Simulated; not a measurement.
# IrRb2F6, PBE: a self-consistent calculation at fixed positions

Program: an electronic-structure code (development build), plane waves with its own PAW datasets. The cell is strained, with displaced atoms. It was generated, and needn't be a real material.

## Input

Lengths are in Å, energies in eV and positions fractional. Keys for the starting density, mixing and convergence are left out.

```yaml
crystal:
  lattice:
    - [3.01493, 5.228412, -0.000453]
    - [-3.02448, 5.233926, -0.002299]
    - [0.001482, -0.001275, 4.838093]
  atoms:
    - { symbol: Ir, position: [0.961508, 0.007918, 0.497833] }
    - { symbol: Rb, position: [0.690037, 0.625641, 0.196056] }
    - { symbol: Rb, position: [0.344444, 0.354685, 0.77846] }
    - { symbol: F, position: [0.206576, 0.168061, 0.253515] }
    - { symbol: F, position: [0.686025, 0.166673, 0.279916] }
    - { symbol: F, position: [0.147675, 0.696246, 0.309438] }
    - { symbol: F, position: [0.28225, 0.871646, 0.750344] }
    - { symbol: F, position: [0.824457, 0.848954, 0.707231] }
    - { symbol: F, position: [0.832735, 0.327458, 0.724109] }
kpoints:
  mp_grid: { grid: [4, 4, 4], shift: [0.5, 0.0, 0.0] }
magnetization:
  spin_polarized: false
scf:
  occupations: { method: fermi_dirac }
  lower_state_search: "off"
hamiltonian:
  pseudopotentials: { kind: paw }
  xc: pbe
basis:
  ecutwfc: 420
```

## Result

- Free energy: -23321.5107 eV per cell, -2591.2790 eV per atom (its zero depends on the PAW datasets)
- Energy extrapolated to zero smearing: -23321.3895 eV per cell
- Valence electrons: 77
- k-points at the start of the run: 32
- Spin: not polarised

Electrons near each atom are the smooth valence density's integral over a sphere (radii in Å: Ir 1.40, Rb 1.40, F 0.96). The spheres may overlap, only waves up to 11 Å⁻¹ are summed, and the values aren't ionic charges.

| Atom | Electrons |
|---|---|
| Ir 1 | 16.63 |
| Rb 2 | 7.46 |
| Rb 3 | 7.46 |
| F 4 | 6.61 |
| F 5 | 6.80 |
| F 6 | 6.74 |
| F 7 | 6.65 |
| F 8 | 6.75 |
| F 9 | 6.69 |

Long-wave Fourier components of the smooth valence density, as its integral over the cell times exp(-iG·r), in electrons:

| h k l | d, Å | Re | Im |
|---|---|---|---|
| 0 1 0 | 5.235 | 14.5 | -2.23 |
| 1 1 0 | 5.231 | 15.7 | 3.54 |
| 1 0 0 | 5.226 | 15.1 | 3.33 |
| 0 0 1 | 4.838 | -16.4 | 0.33 |
| 0 1 -1 | 3.554 | -11.7 | -1.19 |
| 1 1 -1 | 3.553 | -14.0 | -7.78 |
| 0 1 1 | 3.552 | -14.6 | 0.48 |
| 1 1 1 | 3.551 | -12.7 | -4.20 |
| 1 0 1 | 3.551 | -14.5 | -2.85 |
| 1 0 -1 | 3.550 | -13.4 | -3.70 |
| 1 2 0 | 3.022 | 6.90 | 3.17 |
| 1 -1 0 | 3.020 | 7.37 | -2.79 |
| 2 1 0 | 3.018 | 7.39 | 5.20 |
| 0 2 0 | 2.617 | -6.16 | 1.19 |

This state isn't known to be the ground state.
